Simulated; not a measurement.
# Au3CuPtMn3N, r2SCAN: a self-consistent calculation at fixed positions

Program: an electronic-structure code (development build), plane waves with its own PAW datasets. The cell is a stack of two films. It was generated, and needn't be a real material.

## Input

Lengths are in Å, energies in eV and positions fractional. Keys for the starting density, mixing and convergence are left out.

```yaml
crystal:
  lattice:
    - [3.971187, 0.01735, -0.005107]
    - [0.01735, 3.944581, -0.029279]
    - [-0.011029, -0.063235, 8.597346]
  atoms:
    - { symbol: Au, position: [0.401779, 0.42043, 0.116322] }
    - { symbol: Au, position: [0.889908, 0.93295, 0.116634] }
    - { symbol: Au, position: [0.887997, 0.428989, 0.345823] }
    - { symbol: Cu, position: [0.390028, 0.925025, 0.347258] }
    - { symbol: Pt, position: [0.176392, 0.965197, 0.623637] }
    - { symbol: Mn, position: [0.670787, 0.47672, 0.618863] }
    - { symbol: Mn, position: [0.173175, 0.477701, 0.850434] }
    - { symbol: Mn, position: [0.683139, 0.985732, 0.853765] }
    - { symbol: "N", position: [0.677077, 0.47811, 0.855423] }
kpoints:
  mp_grid: { grid: [5, 5, 2], shift: [0.5, 0.5, 0.0] }
magnetization:
  spin_polarized: false
scf:
  occupations: { method: fermi_dirac }
  lower_state_search: "off"
hamiltonian:
  pseudopotentials: { kind: paw }
  xc: r2scan
basis:
  ecutwfc: 500
```

## Result

- Free energy: -70750.6701 eV per cell, -7861.1856 eV per atom (its zero depends on the PAW datasets)
- Energy extrapolated to zero smearing: -70750.4798 eV per cell
- Valence electrons: 144
- k-points at the start of the run: 26
- Spin: not polarised

Electrons near each atom are the smooth valence density's integral over a sphere (radii in Å: Au 1.40, Cu 1.40, Pt 1.40, Mn 1.40, N 1.02). The spheres may overlap, only waves up to 11 Å⁻¹ are summed, and the values aren't ionic charges.

| Atom | Electrons |
|---|---|
| Au 1 | 17.99 |
| Au 2 | 18.00 |
| Au 3 | 17.91 |
| Cu 4 | 18.44 |
| Pt 5 | 16.90 |
| Mn 6 | 14.44 |
| Mn 7 | 14.81 |
| Mn 8 | 14.88 |
| N 9 | 4.98 |

Long-wave Fourier components of the smooth valence density, as its integral over the cell times exp(-iG·r), in electrons:

| h k l | d, Å | Re | Im |
|---|---|---|---|
| 0 0 1 | 8.597 | 3.38 | -5.44 |
| 0 0 2 | 4.298 | -14.6 | 1.23 |
| 1 0 0 | 3.971 | -2.99 | 2.14 |
| 0 1 0 | 3.944 | -0.52 | 0.20 |
| 1 0 -1 | 3.608 | 2.11 | 3.11 |
| 0 1 -1 | 3.605 | -3.80 | 0.95 |
| 1 0 1 | 3.602 | -2.18 | 5.79 |
| 0 1 1 | 3.565 | -2.74 | -6.73 |
| 0 1 -2 | 2.928 | 0.52 | 0.88 |
| 1 0 -2 | 2.920 | 1.74 | 3.14 |
| 1 0 2 | 2.913 | -1.02 | -1.87 |
| 0 1 2 | 2.885 | -0.73 | -1.42 |
| 0 0 3 | 2.865 | 3.18 | -1.01 |
| 1 1 0 | 2.811 | 3.04 | -4.90 |

This state isn't known to be the ground state.
